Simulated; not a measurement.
# SnF2, PBE: a self-consistent calculation at fixed positions

Program: an electronic-structure code (development build), plane waves with its own PAW datasets. The system is an isolated atom, molecule or cluster in a periodic box.

## Input

Lengths are in Å, energies in eV and positions fractional. Keys for the starting density, mixing and convergence are left out.

```yaml
crystal:
  lattice:
    - [12.768144, 0.0, 0.0]
    - [0.0, 12.768144, 0.0]
    - [0.0, 0.0, 12.768144]
  atoms:
    - { symbol: Sn, position: [0.5, 0.5, 0.5] }
    - { symbol: F, position: [0.627133502, 0.5, 0.588196391] }
    - { symbol: F, position: [0.372866498, 0.5, 0.588196391] }
kpoints:
  mp_grid: { grid: [1, 1, 1], shift: [0.0, 0.0, 0.0] }
magnetization:
  spin_polarized: false
scf:
  occupations: { method: cold, width: 0.0589 }
  lower_state_search: "off"
hamiltonian:
  pseudopotentials: { kind: paw }
  xc: pbe
basis:
  ecutwfc: 420
```

## Result

- Free energy: -7640.8252 eV per cell, -2546.9417 eV per atom (its zero depends on the PAW datasets)
- Energy extrapolated to zero smearing: -7640.8252 eV per cell
- Valence electrons: 28
- k-points at the start of the run: 1
- Spin: not polarised

Electrons near each atom are the smooth valence density's integral over a sphere (radii in Å: Sn 1.40, F 0.96). The spheres may overlap, only waves up to 11 Å⁻¹ are summed, and the values aren't ionic charges.

| Atom | Electrons |
|---|---|
| Sn 1 | 12.27 |
| F 2 | 6.67 |
| F 3 | 6.67 |

Long-wave Fourier components of the smooth valence density, as its integral over the cell times exp(-iG·r), in electrons:

| h k l | d, Å | Re | Im |
|---|---|---|---|
| 0 0 1 | 12.768 | -25.1 | 7.53 |
| 0 1 0 | 12.768 | -27.3 | 0.00 |
| 1 0 0 | 12.768 | -22.9 | 0.00 |
| 0 1 1 | 9.028 | 24.5 | -7.40 |
| 0 1 -1 | 9.028 | 24.5 | 7.40 |
| 1 0 1 | 9.028 | 20.8 | -5.12 |
| 1 0 -1 | 9.028 | 20.8 | 5.12 |
| 1 1 0 | 9.028 | 22.3 | 0.00 |
| 1 -1 0 | 9.028 | 22.3 | 0.00 |
| 1 1 1 | 7.372 | -20.3 | 5.04 |
| 1 1 -1 | 7.372 | -20.3 | -5.04 |
| 1 -1 1 | 7.372 | -20.3 | 5.04 |
| 1 -1 -1 | 7.372 | -20.3 | -5.04 |
| 0 0 2 | 6.384 | 17.7 | -12.1 |

This state isn't known to be the ground state.
